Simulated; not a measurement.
# SrYCuBrO2, a composed functional: a self-consistent calculation at fixed positions

Program: an electronic-structure code (development build), plane waves with its own PAW datasets. The cell is a crystal's, with a point defect. It was generated, and needn't be a real material.

## Input

Lengths are in Å, energies in eV and positions fractional. Keys for the starting density, mixing and convergence are left out.

```yaml
crystal:
  lattice:
    - [2.007192, 3.581625, -0.019273]
    - [-2.073044, 3.619644, -0.055911]
    - [-1.964553, 1.116689, 9.516541]
  atoms:
    - { symbol: Sr, position: [0.790252, 0.501528, 0.241347] }
    - { symbol: "Y", position: [0.249729, 0.492329, 0.755512] }
    - { symbol: Cu, position: [0.495006, 0.041693, 0.495253], spin: 1.0 }
    - { symbol: Br, position: [0.003997, 0.992193, 0.988781] }
    - { symbol: O, position: [0.447118, 0.14608, 0.302827] }
    - { symbol: O, position: [0.534359, 0.849085, 0.698328] }
kpoints:
  mp_grid: { grid: [3, 3, 1], shift: [0, 0, 0] }
magnetization:
  spin_polarized: true
scf:
  occupations: { method: fermi_dirac }
hamiltonian:
  pseudopotentials: { kind: paw }
  xc: { preset: r2scan0, exx: 0.204 }
total_charge: -1
basis:
  ecutwfc: 500
```

## Result

The hybrid ran on the mesh above. Its free energy and density were then corrected to a 5×5×2 mesh, by adding the change that an r2SCAN run showed between the two meshes.

- Free energy: -17970.9077 eV per cell, -2995.1513 eV per atom (its zero depends on the PAW datasets)
- Valence electrons: 60
- k-points at the start of the run: 5
- Spin: collinear
- Total spin moment of the cell: about -0.7 μB

Electrons near each atom are the smooth valence density's integral over a sphere (radii in Å: Sr 1.40, Y 1.40, Cu 1.40, Br 1.40, O 0.95). The spheres may overlap, only waves up to 11 Å⁻¹ are summed, and the values aren't ionic charges. The spin moments are the program's own, from other spheres that don't overlap.

| Atom | Electrons | Spin moment, μB |
|---|---|---|
| Sr 1 | 8.12 | -0.01 |
| Y 2 | 8.79 | 0.11 |
| Cu 3 | 18.84 | -0.08 |
| Br 4 | 6.19 | 0.03 |
| O 5 | 5.74 | -0.02 |
| O 6 | 5.69 | -0.08 |

Long-wave Fourier components of the smooth valence density, as its integral over the cell times exp(-iG·r), in electrons:

| h k l | d, Å | Re | Im |
|---|---|---|---|
| 0 0 1 | 9.545 | -15.2 | 0.85 |
| 0 0 2 | 4.772 | -1.25 | 1.50 |
| 1 1 0 | 3.581 | -21.2 | 4.01 |
| 0 1 1 | 3.538 | -21.2 | 3.19 |
| 1 0 0 | 3.498 | -20.1 | -2.04 |
| 0 1 0 | 3.492 | 12.9 | -4.08 |
| 1 1 1 | 3.474 | 15.6 | -1.07 |
| 1 0 -1 | 3.416 | 13.3 | 1.34 |
| 1 1 -1 | 3.243 | 25.1 | -5.45 |
| 0 0 3 | 3.182 | -5.43 | -1.10 |
| 0 1 2 | 3.167 | 28.3 | -1.99 |
| 1 0 1 | 3.166 | 28.9 | -0.03 |
| 0 1 -1 | 3.070 | -6.39 | 4.95 |
| 1 1 2 | 3.019 | -8.41 | 2.46 |

This state isn't known to be the ground state.
